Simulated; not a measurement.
# Tl2Be4, r2SCAN: a self-consistent calculation at fixed positions

Program: an electronic-structure code (development build), plane waves with its own PAW datasets. The cell is a known structure type with other elements put in, then strained and with its atoms displaced. It was generated, and needn't be a real material.

## Input

Lengths are in Å, energies in eV and positions fractional. Keys for the starting density, mixing and convergence are left out.

```yaml
crystal:
  lattice:
    - [0.008494, 3.376605, 3.378771]
    - [3.385048, -0.006714, 3.393979]
    - [3.395142, 3.401906, -0.016808]
  atoms:
    - { symbol: Tl, position: [0.010775, 0.979246, 0.011233] }
    - { symbol: Tl, position: [0.249247, 0.269034, 0.23848] }
    - { symbol: Be, position: [0.60693, 0.634844, 0.636791] }
    - { symbol: Be, position: [0.126683, 0.645275, 0.611507] }
    - { symbol: Be, position: [0.610671, 0.633951, 0.140293] }
    - { symbol: Be, position: [0.655279, 0.09236, 0.617235] }
kpoints:
  mp_grid: { grid: [5, 5, 5], shift: [0.0, 0.5, 0.0] }
magnetization:
  spin_polarized: false
scf:
  occupations: { method: fermi_dirac }
  lower_state_search: "off"
hamiltonian:
  pseudopotentials: { kind: paw }
  xc: r2scan
basis:
  ecutwfc: 500
```

## Result

- Free energy: -23285.6976 eV per cell, -3880.9496 eV per atom (its zero depends on the PAW datasets)
- Energy extrapolated to zero smearing: -23285.6749 eV per cell
- Valence electrons: 34
- k-points at the start of the run: 63
- Spin: not polarised

Electrons near each atom are the smooth valence density's integral over a sphere (radii in Å: Tl 1.40, Be 1.31). The spheres may overlap, only waves up to 11 Å⁻¹ are summed, and the values aren't ionic charges.

| Atom | Electrons |
|---|---|
| Tl 1 | 11.60 |
| Tl 2 | 11.59 |
| Be 3 | 1.88 |
| Be 4 | 1.90 |
| Be 5 | 1.87 |
| Be 6 | 1.86 |

Long-wave Fourier components of the smooth valence density, as its integral over the cell times exp(-iG·r), in electrons:

| h k l | d, Å | Re | Im |
|---|---|---|---|
| 0 0 1 | 3.936 | 7.90 | -8.12 |
| 0 1 0 | 3.920 | 6.60 | -5.85 |
| 1 1 1 | 3.910 | 7.74 | 7.33 |
| 1 0 0 | 3.897 | 7.40 | -8.00 |
| 1 1 0 | 3.395 | 0.20 | 1.37 |
| 1 0 1 | 3.393 | -0.20 | -1.65 |
| 0 1 1 | 3.386 | -0.24 | 0.79 |
| 0 1 -1 | 2.411 | 10.4 | -0.11 |
| 1 1 2 | 2.403 | 10.5 | -0.15 |
| 1 0 -1 | 2.398 | 10.5 | -0.38 |
| 1 2 1 | 2.397 | 10.4 | -0.36 |
| 1 -1 0 | 2.390 | 10.3 | -0.20 |
| 2 1 1 | 2.388 | 10.4 | -0.61 |
| 1 0 2 | 2.054 | 3.34 | 3.10 |

This state isn't known to be the ground state.
